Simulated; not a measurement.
# FeGeO4, B3LYP: a self-consistent calculation at fixed positions

Program: an electronic-structure code (development build), plane waves with its own PAW datasets. The cell is a known structure type with other elements put in, at an estimated volume. It was generated, and needn't be a real material.

## Input

Lengths are in Å, energies in eV and positions fractional. Keys for the starting density, mixing and convergence are left out.

```yaml
crystal:
  lattice:
    - [-2.374716, 2.374716, 3.217982]
    - [2.374716, -2.374716, 3.217982]
    - [2.374716, 2.374716, -3.217982]
  atoms:
    - { symbol: Fe, position: [0.0, 0.0, 0.0], spin: 4.0 }
    - { symbol: Ge, position: [0.25, 0.75, 0.5] }
    - { symbol: O, position: [0.389, 0.35, 0.503] }
    - { symbol: O, position: [0.65, 0.153, 0.039] }
    - { symbol: O, position: [0.847, 0.886, 0.497] }
    - { symbol: O, position: [0.114, 0.611, 0.961] }
kpoints:
  mp_grid: { grid: [5, 5, 5], shift: [0, 0, 0] }
magnetization:
  spin_polarized: true
scf:
  occupations: { method: fermi_dirac }
hamiltonian:
  pseudopotentials: { kind: paw }
  xc: b3lyp
basis:
  ecutwfc: 420
```

## Result

- Free energy: -11062.2627 eV per cell, -1843.7105 eV per atom (its zero depends on the PAW datasets)
- Energy extrapolated to zero smearing: -11062.2627 eV per cell
- Valence electrons: 54
- k-points at the start of the run: 21
- Spin: collinear
- Total spin moment of the cell: about 4.0 μB

Electrons near each atom are the smooth valence density's integral over a sphere (radii in Å: Fe 1.40, Ge 1.40, O 0.95). The spheres may overlap, only waves up to 11 Å⁻¹ are summed, and the values aren't ionic charges. The spin moments are the program's own, from other spheres that don't overlap.

| Atom | Electrons | Spin moment, μB |
|---|---|---|
| Fe 1 | 16.42 | 3.08 |
| Ge 2 | 13.05 | 0.00 |
| O 3 | 5.58 | 0.13 |
| O 4 | 5.58 | 0.13 |
| O 5 | 5.58 | 0.13 |
| O 6 | 5.58 | 0.13 |

Long-wave Fourier components of the smooth valence density, as its integral over the cell times exp(-iG·r), in electrons:

| h k l | d, Å | Re | Im |
|---|---|---|---|
| 0 1 0 | 3.821 | 12.3 | 8.84 |
| 0 1 -1 | 3.821 | 12.3 | -8.84 |
| 1 0 0 | 3.821 | 12.3 | -8.84 |
| 1 0 -1 | 3.821 | 12.3 | 8.84 |
| 0 0 1 | 3.358 | 1.57 | 0.00 |
| 1 -1 0 | 3.358 | 1.57 | 0.00 |
| 1 1 -1 | 3.218 | 3.37 | 0.00 |
| 1 -1 1 | 2.375 | 3.61 | 0.00 |
| 1 -1 -1 | 2.375 | 3.61 | 0.00 |
| 0 2 -1 | 2.324 | 17.7 | -14.1 |
| 1 1 0 | 2.324 | 17.7 | 14.1 |
| 1 1 -2 | 2.324 | 17.7 | 14.1 |
| 2 0 -1 | 2.324 | 17.7 | -14.1 |
| 0 1 1 | 2.017 | 6.45 | -8.38 |

This state isn't known to be the ground state. A hybrid can settle in a wrong state on a partly filled d or f shell, so these values are doubtful.
